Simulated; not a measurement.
# CdTiO3, r2SCAN with spin-orbit coupling: a self-consistent calculation at fixed positions

Program: an electronic-structure code (development build), plane waves with its own PAW datasets. The cell matches entry 1010902 of the Crystallography Open Database, at 1.036 times its volume per atom.

## Input

Lengths are in Å, energies in eV and positions fractional. Keys for the starting density, mixing and convergence are left out.

```yaml
crystal:
  lattice:
    - [3.794786, 0.0, 0.0]
    - [0.0, 3.794786, 0.0]
    - [0.0, 0.0, 3.794786]
  atoms:
    - { symbol: Cd, position: [0.0, 0.0, 0.0] }
    - { symbol: Ti, position: [0.5, 0.5, 0.5], spin: 1, spin_axis: [0.0, 0.0, 1.0] }
    - { symbol: O, position: [0.0, 0.0, 0.5] }
    - { symbol: O, position: [0.5, 0.0, 0.0] }
    - { symbol: O, position: [0.0, 0.5, 0.0] }
kpoints:
  mp_grid: { grid: [5, 5, 5], shift: [0.0, 0.0, 0.0] }
magnetization:
  noncollinear: true
  spin_orbit: true
scf:
  occupations: { method: fermi_dirac }
hamiltonian:
  pseudopotentials: { kind: paw_fr }
  xc: r2scan
basis:
  ecutwfc: 500
```

## Result

- Free energy: -12463.0306 eV per cell, -2492.6061 eV per atom (its zero depends on the PAW datasets)
- Energy extrapolated to zero smearing: -12462.9785 eV per cell
- Valence electrons: 50
- k-points at the start of the run: 18
- Spin: spinor wavefunctions
- Total spin moment of the cell: about (0.0, 0.0, 1.4) μB

Electrons near each atom are the smooth valence density's integral over a sphere (radii in Å: Cd 1.40, Ti 1.40, O 0.95). The spheres may overlap, only waves up to 11 Å⁻¹ are summed, and the values aren't ionic charges. The spin moments are the program's own, under a smooth weight round each atom that overlaps its neighbours', so an atom can show some of a neighbour's spin and they needn't add up to the total.

| Atom | Electrons | Spin moment (x, y, z), μB |
|---|---|---|
| Cd 1 | 20.62 | 0.00, 0.00, -0.01 |
| Ti 2 | 10.21 | 0.00, 0.00, 1.25 |
| O 3 | 5.79 | 0.00, 0.00, -0.01 |
| O 4 | 5.79 | 0.00, 0.00, -0.01 |
| O 5 | 5.79 | 0.00, 0.00, -0.01 |

Long-wave Fourier components of the smooth valence density, as the integral over the cell of the density times exp(-iG·r), in electrons:

| h k l | d, Å | Re | Im |
|---|---|---|---|
| 0 0 1 | 3.795 | 11.9 | 0.00 |
| 0 1 0 | 3.795 | 11.9 | 0.00 |
| 1 0 0 | 3.795 | 11.9 | 0.00 |
| 0 1 1 | 2.683 | 14.7 | 0.00 |
| 0 1 -1 | 2.683 | 14.7 | 0.00 |
| 1 0 1 | 2.683 | 14.7 | 0.00 |
| 1 0 -1 | 2.683 | 14.7 | 0.00 |
| 1 1 0 | 2.683 | 14.7 | 0.00 |
| 1 -1 0 | 2.683 | 14.7 | 0.00 |
| 1 1 1 | 2.191 | -5.38 | 0.00 |
| 1 1 -1 | 2.191 | -5.38 | 0.00 |
| 1 -1 1 | 2.191 | -5.38 | 0.00 |
| 1 -1 -1 | 2.191 | -5.38 | 0.00 |
| 0 0 2 | 1.897 | 21.8 | 0.00 |

This state isn't known to be the ground state.
